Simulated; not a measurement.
# Cl8Li6Ni, BLYP +U: a self-consistent calculation at fixed positions

Program: an electronic-structure code (development build), plane waves with its own PAW datasets. The cell is a known structure type with other elements put in, at an estimated volume. It was generated, and needn't be a real material.

## Input

Lengths are in Å, energies in eV and positions fractional. Keys for the starting density, mixing and convergence are left out.

```yaml
crystal:
  lattice:
    - [0.0, 5.10913205, 5.10913205]
    - [5.10913205, 0.0, 5.10913205]
    - [5.10913205, 5.10913205, 0.0]
  atoms:
    - { symbol: Cl, position: [0.757, 0.243, 0.243], spin: 0.0 }
    - { symbol: Cl, position: [0.243, 0.757, 0.243], spin: 0.0 }
    - { symbol: Cl, position: [0.243, 0.757, 0.757], spin: 0.0 }
    - { symbol: Cl, position: [0.757, 0.243, 0.757], spin: 0.0 }
    - { symbol: Cl, position: [0.243, 0.243, 0.757], spin: 0.0 }
    - { symbol: Cl, position: [0.757, 0.757, 0.243], spin: 0.0 }
    - { symbol: Cl, position: [0.25, 0.25, 0.25], spin: 0.0 }
    - { symbol: Cl, position: [0.75, 0.75, 0.75], spin: 0.0 }
    - { symbol: Li, position: [0.5, 0.0, 0.0], spin: 0.0 }
    - { symbol: Li, position: [0.5, 0.0, 0.5], spin: 0.0 }
    - { symbol: Li, position: [0.0, 0.5, 0.5], spin: 0.0 }
    - { symbol: Li, position: [0.0, 0.5, 0.0], spin: 0.0 }
    - { symbol: Li, position: [0.5, 0.5, 0.0], spin: 0.0 }
    - { symbol: Li, position: [0.0, 0.0, 0.5], spin: 0.0 }
    - { symbol: Ni, position: [0.0, 0.0, 0.0], spin: 2.0 }
kpoints:
  mp_grid: { grid: [3, 3, 3], shift: [0.0, 0.0, 0.0] }
magnetization:
  spin_polarized: true
scf:
  occupations: { method: fermi_dirac }
  lower_state_search: "off"
hamiltonian:
  pseudopotentials: { kind: paw }
  xc: blyp
  hubbard:
    projectors: all-electron-ortho-atomic
    sites: [{ species: Ni, l: d, u: 3.83, j: 0.43 }]
basis:
  ecutwfc: 420
```

## Result

- Free energy: -15779.0610 eV per cell, -1051.9374 eV per atom (its zero depends on the PAW datasets)
- Energy extrapolated to zero smearing: -15779.0610 eV per cell
- Valence electrons: 92
- k-points at the start of the run: 4
- Spin: collinear
- Total spin moment of the cell: about 2.0 μB

Electrons near each atom are the smooth valence density's integral over a sphere (radii in Å: Cl 1.28, Li 1.40, Ni 1.38). The spheres may overlap, only waves up to 11 Å⁻¹ are summed, and the values aren't ionic charges. The spin moments are the program's own, from other spheres that don't overlap.

| Atom | Electrons | Spin moment, μB |
|---|---|---|
| Cl 1 | 6.27 | 0.05 |
| Cl 2 | 6.27 | 0.05 |
| Cl 3 | 6.27 | 0.05 |
| Cl 4 | 6.27 | 0.05 |
| Cl 5 | 6.27 | 0.05 |
| Cl 6 | 6.27 | 0.05 |
| Cl 7 | 6.29 | 0.00 |
| Cl 8 | 6.29 | 0.00 |
| Li 9 | 2.67 | 0.00 |
| Li 10 | 2.67 | 0.00 |
| Li 11 | 2.67 | 0.00 |
| Li 12 | 2.67 | 0.00 |
| Li 13 | 2.67 | 0.00 |
| Li 14 | 2.67 | 0.00 |
| Ni 15 | 17.08 | 1.62 |

Eigenvalues of the Hubbard occupation matrices (spin up; spin down):

- Ni 15 3d: 1.00 1.00 1.00 1.00 1.00; 0.20 0.20 1.00 1.00 1.00

Long-wave Fourier components of the smooth valence density, as its integral over the cell times exp(-iG·r), in electrons:

| h k l | d, Å | Re | Im |
|---|---|---|---|
| 0 0 1 | 5.899 | 17.9 | 0.00 |
| 0 1 0 | 5.899 | 17.9 | 0.00 |
| 1 0 0 | 5.899 | 17.9 | 0.00 |
| 1 1 1 | 5.899 | 17.9 | 0.00 |
| 0 1 1 | 5.109 | 11.3 | 0.00 |
| 1 0 1 | 5.109 | 11.3 | 0.00 |
| 1 1 0 | 5.109 | 11.3 | 0.00 |
| 0 1 -1 | 3.613 | 10.6 | 0.00 |
| 1 0 -1 | 3.613 | 10.6 | 0.00 |
| 1 1 2 | 3.613 | 10.6 | 0.00 |
| 1 2 1 | 3.613 | 10.6 | 0.00 |
| 1 -1 0 | 3.613 | 10.6 | 0.00 |
| 2 1 1 | 3.613 | 10.6 | 0.00 |
| 0 1 2 | 3.081 | 13.3 | 0.00 |

This state isn't known to be the ground state.
